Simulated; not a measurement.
# Ca2Ag2Bi2, a composed functional: a self-consistent calculation at fixed positions

Program: an electronic-structure code (development build), plane waves with its own PAW datasets. The cell is a known structure type with other elements put in, at an estimated volume. It was generated, and needn't be a real material.

## Input

Lengths are in Å, energies in eV and positions fractional. Keys for the starting density, mixing and convergence are left out.

```yaml
crystal:
  lattice:
    - [4.81608, 0.0, 0.0]
    - [-2.40804, 4.170847, 0.0]
    - [0.0, 0.0, 8.375791]
  atoms:
    - { symbol: Ca, position: [0.0, 0.0, 0.0] }
    - { symbol: Ca, position: [0.0, 0.0, 0.5] }
    - { symbol: Ag, position: [0.3333, 0.6667, 0.25] }
    - { symbol: Ag, position: [0.6666, 0.3333, 0.75] }
    - { symbol: Bi, position: [0.3333, 0.6667, 0.75] }
    - { symbol: Bi, position: [0.6666, 0.3333, 0.25] }
kpoints:
  mp_grid: { grid: [4, 4, 2], shift: [0.0, 0.0, 0.0] }
magnetization:
  spin_polarized: false
scf:
  occupations: { method: fermi_dirac }
  lower_state_search: "off"
hamiltonian:
  pseudopotentials: { kind: paw }
  xc:
    exchange: { pbe: { weight: 1.0, kappa: 0.513, mu: 0.2567 } }
    correlation: lyp
basis:
  ecutwfc: 420
```

## Result

- Free energy: -43702.4766 eV per cell, -7283.7461 eV per atom (its zero depends on the PAW datasets)
- Energy extrapolated to zero smearing: -43702.4604 eV per cell
- Valence electrons: 88
- k-points at the start of the run: 14
- Spin: not polarised

Electrons near each atom are the smooth valence density's integral over a sphere (radii in Å: Ca 1.40, Ag 1.40, Bi 1.40). The spheres may overlap, only waves up to 11 Å⁻¹ are summed, and the values aren't ionic charges.

| Atom | Electrons |
|---|---|
| Ca 1 | 8.37 |
| Ca 2 | 8.37 |
| Ag 3 | 18.13 |
| Ag 4 | 18.13 |
| Bi 5 | 13.03 |
| Bi 6 | 13.03 |

Long-wave Fourier components of the smooth valence density, as the integral over the cell of the density times exp(-iG·r), in electrons:

| h k l | d, Å | Re | Im |
|---|---|---|---|
| 0 0 2 | 4.188 | -37.5 | 0.00 |
| 1 0 0 | 4.171 | -11.9 | -0.01 |
| 1 -1 0 | 4.171 | -11.9 | -0.01 |
| 0 1 0 | 4.171 | -11.9 | 0.00 |
| 1 0 1 | 3.734 | -8.13 | 0.00 |
| 1 0 -1 | 3.734 | 8.13 | 0.00 |
| 1 -1 1 | 3.734 | 8.13 | 0.00 |
| 1 -1 -1 | 3.734 | -8.13 | 0.00 |
| 0 1 1 | 3.734 | 8.14 | 0.00 |
| 0 1 -1 | 3.734 | -8.14 | 0.00 |
| 1 0 2 | 2.955 | 31.3 | 0.01 |
| 1 0 -2 | 2.955 | 31.3 | 0.01 |
| 1 -1 2 | 2.955 | 31.3 | 0.01 |
| 1 -1 -2 | 2.955 | 31.3 | 0.01 |

This state isn't known to be the ground state.
